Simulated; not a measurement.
# ErRu2Si2, a composed functional: a self-consistent calculation at fixed positions

Program: an electronic-structure code (development build), plane waves with its own PAW datasets. The cell is a known structure type with other elements put in, at an estimated volume. It was generated, and needn't be a real material.

## Input

Lengths are in Å, energies in eV and positions fractional. Keys for the starting density, mixing and convergence are left out.

```yaml
crystal:
  lattice:
    - [0.0, 4.09735045, 0.0]
    - [4.09735045, 0.0, 0.0]
    - [2.04867473, 2.04867473, -4.66717072]
  atoms:
    - { symbol: Er, position: [0.0, 0.0, 0.0] }
    - { symbol: Ru, position: [0.75, 0.25, 0.5] }
    - { symbol: Ru, position: [0.25, 0.75, 0.5] }
    - { symbol: Si, position: [0.278, 0.278, 0.444] }
    - { symbol: Si, position: [0.722, 0.722, 0.556] }
kpoints:
  mp_grid: { grid: [5, 5, 4], shift: [0.5, 0.5, 0.5] }
magnetization:
  spin_polarized: false
scf:
  occupations: { method: fermi_dirac }
  lower_state_search: "off"
hamiltonian:
  pseudopotentials: { kind: paw }
  xc:
    exchange: { pbe: { weight: 1.0, kappa: 1.105, mu: 0.2566 } }
    correlation: { pbe: { weight: 1.0, beta: 0.0759 } }
basis:
  ecutwfc: 420
```

## Result

- Free energy: -25230.8649 eV per cell, -5046.1730 eV per atom (its zero depends on the PAW datasets)
- Energy extrapolated to zero smearing: -25230.5554 eV per cell
- Valence electrons: 62
- k-points at the start of the run: 30
- Spin: not polarised

Electrons near each atom are the smooth valence density's integral over a sphere (radii in Å: Er 1.40, Ru 1.40, Si 1.40). The spheres may overlap, only waves up to 11 Å⁻¹ are summed, and the values aren't ionic charges.

| Atom | Electrons |
|---|---|
| Er 1 | 20.18 |
| Ru 2 | 16.47 |
| Ru 3 | 16.47 |
| Si 4 | 5.77 |
| Si 5 | 5.77 |

Long-wave Fourier components of the smooth valence density, as its integral over the cell times exp(-iG·r), in electrons:

| h k l | d, Å | Re | Im |
|---|---|---|---|
| 0 0 1 | 4.667 | -12.2 | 0.00 |
| 0 1 0 | 3.752 | 15.9 | 0.00 |
| 0 1 1 | 3.752 | 15.9 | 0.00 |
| 1 0 0 | 3.752 | 15.9 | 0.00 |
| 1 0 1 | 3.752 | 15.9 | 0.00 |
| 1 1 1 | 2.897 | -2.68 | 0.00 |
| 1 -1 0 | 2.897 | -2.68 | 0.00 |
| 0 1 2 | 2.478 | 13.1 | 0.00 |
| 0 1 -1 | 2.478 | 13.1 | 0.00 |
| 1 0 2 | 2.478 | 13.1 | 0.00 |
| 1 0 -1 | 2.478 | 13.1 | 0.00 |
| 1 1 0 | 2.462 | 27.4 | 0.00 |
| 1 1 2 | 2.462 | 27.4 | 0.00 |
| 1 -1 -1 | 2.462 | 27.4 | 0.00 |

This state isn't known to be the ground state.
